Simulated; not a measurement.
# Ir, a composed functional: a self-consistent calculation at fixed positions

Program: an electronic-structure code (development build), plane waves with its own PAW datasets. The system is an isolated atom, molecule or cluster in a periodic box.

## Input

Lengths are in Å, energies in eV and positions fractional. Keys for the starting density, mixing and convergence are left out.

```yaml
crystal:
  lattice:
    - [8.850611, 0.0, 0.0]
    - [0.0, 11.514239, 0.0]
    - [0.0, 0.0, 8.293107]
  atoms:
    - { symbol: Ir, position: [0.052395, 0.71702, 0.61914] }
kpoints:
  mp_grid: { grid: [1, 1, 1], shift: [0.0, 0.0, 0.0] }
magnetization:
  spin_polarized: false
scf:
  occupations: { method: fermi_dirac, width: 0.0378 }
  lower_state_search: "off"
hamiltonian:
  pseudopotentials: { kind: paw }
  xc:
    exchange: { pbe: { weight: 1.0, kappa: 1.199, mu: 0.1291 } }
    correlation: pbe
basis:
  ecutwfc: 420
```

## Result

- Free energy: -11786.7728 eV per cell, -11786.7728 eV per atom (its zero depends on the PAW datasets)
- Energy extrapolated to zero smearing: -11786.6484 eV per cell
- Valence electrons: 17
- k-points at the start of the run: 1
- Spin: not polarised

Electrons near each atom are the smooth valence density's integral over a sphere (radii in Å: Ir 1.40). The spheres may overlap, only waves up to 11 Å⁻¹ are summed, and the values aren't ionic charges.

| Atom | Electrons |
|---|---|
| Ir 1 | 15.30 |

Long-wave Fourier components of the smooth valence density, as its integral over the cell times exp(-iG·r), in electrons:

| h k l | d, Å | Re | Im |
|---|---|---|---|
| 0 1 0 | 11.514 | -3.35 | 15.9 |
| 1 0 0 | 8.851 | 15.0 | -5.12 |
| 0 0 1 | 8.293 | -11.5 | 10.7 |
| 1 1 0 | 7.017 | 1.85 | 15.1 |
| 1 -1 0 | 7.017 | -7.77 | -13.1 |
| 0 1 1 | 6.729 | -7.76 | -12.9 |
| 0 1 -1 | 6.729 | 12.3 | -8.69 |
| 1 0 1 | 6.052 | -6.94 | 12.9 |
| 1 0 -1 | 6.052 | -13.4 | -5.97 |
| 0 2 0 | 5.757 | -13.2 | -5.82 |
| 1 1 1 | 5.357 | -10.8 | -9.09 |
| 1 1 -1 | 5.357 | 8.27 | -11.4 |
| 1 -1 1 | 5.357 | 13.5 | 3.98 |
| 1 -1 -1 | 5.357 | -2.97 | 13.8 |

This state isn't known to be the ground state.
